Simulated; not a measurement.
# C4Hf4, PBE: a self-consistent calculation at fixed positions

Program: an electronic-structure code (development build), plane waves with its own PAW datasets. The cell is a slab in vacuum. It was generated, and needn't be a real material.

## Input

Lengths are in Å, energies in eV and positions fractional. Keys for the starting density, mixing and convergence are left out.

```yaml
crystal:
  lattice:
    - [3.5554, 0.0, 0.0]
    - [-1.785042, -2.805491, 0.0]
    - [0.0, 0.0, 26.17690163]
  atoms:
    - { symbol: C, position: [0.024042, 0.803131, 0.32471376] }
    - { symbol: C, position: [0.324118, 0.513951, 0.42332828] }
    - { symbol: C, position: [0.645003, 0.050867, 0.51939391] }
    - { symbol: C, position: [0.019491, 0.743955, 0.6244581] }
    - { symbol: Hf, position: [0.739232, 0.157159, 0.36698517] }
    - { symbol: Hf, position: [0.040178, 0.785116, 0.47346375] }
    - { symbol: Hf, position: [0.420819, 0.481037, 0.5728704] }
    - { symbol: Hf, position: [0.692764, 0.014644, 0.67528625] }
kpoints:
  mp_grid: { grid: [6, 6, 1], shift: [0.0, 0.5, 0.0] }
magnetization:
  spin_polarized: false
scf:
  occupations: { method: fermi_dirac }
  lower_state_search: "off"
hamiltonian:
  pseudopotentials: { kind: paw }
  xc: pbe
efield:
  axis: 3
  dipole_correction: true
basis:
  ecutwfc: 420
```

## Result

- Free energy: -63888.6486 eV per cell, -7986.0811 eV per atom (its zero depends on the PAW datasets)
- Energy extrapolated to zero smearing: -63888.5428 eV per cell
- Valence electrons: 120
- k-points at the start of the run: 18
- Spin: not polarised

Electrons near each atom are the smooth valence density's integral over a sphere (radii in Å: C 1.06, Hf 1.40). The spheres may overlap, only waves up to 11 Å⁻¹ are summed, and the values aren't ionic charges.

| Atom | Electrons |
|---|---|
| C 1 | 3.52 |
| C 2 | 3.78 |
| C 3 | 3.90 |
| C 4 | 3.79 |
| Hf 5 | 24.22 |
| Hf 6 | 24.26 |
| Hf 7 | 24.19 |
| Hf 8 | 23.89 |

Long-wave Fourier components of the smooth valence density, as its integral over the cell times exp(-iG·r), in electrons:

| h k l | d, Å | Re | Im |
|---|---|---|---|
| 0 0 1 | 26.177 | -89.7 | 8.88 |
| 0 0 2 | 13.088 | 25.6 | -5.54 |
| 0 0 3 | 8.726 | 19.9 | -5.21 |
| 0 0 4 | 6.544 | -20.5 | 7.70 |
| 0 0 5 | 5.235 | -5.00 | 3.42 |
| 0 0 6 | 4.363 | 20.3 | -14.2 |
| 0 0 7 | 3.740 | -10.5 | 6.38 |
| 0 0 8 | 3.272 | -9.59 | 21.1 |
| 1 -1 0 | 3.007 | -8.14 | 12.2 |
| 1 0 0 | 3.000 | -3.60 | 19.9 |
| 1 -1 1 | 2.987 | -11.7 | 8.38 |
| 1 -1 -1 | 2.987 | 13.5 | -12.5 |
| 1 0 1 | 2.980 | 0.48 | -20.9 |
| 1 0 -1 | 2.980 | 0.24 | 7.24 |

This state isn't known to be the ground state.
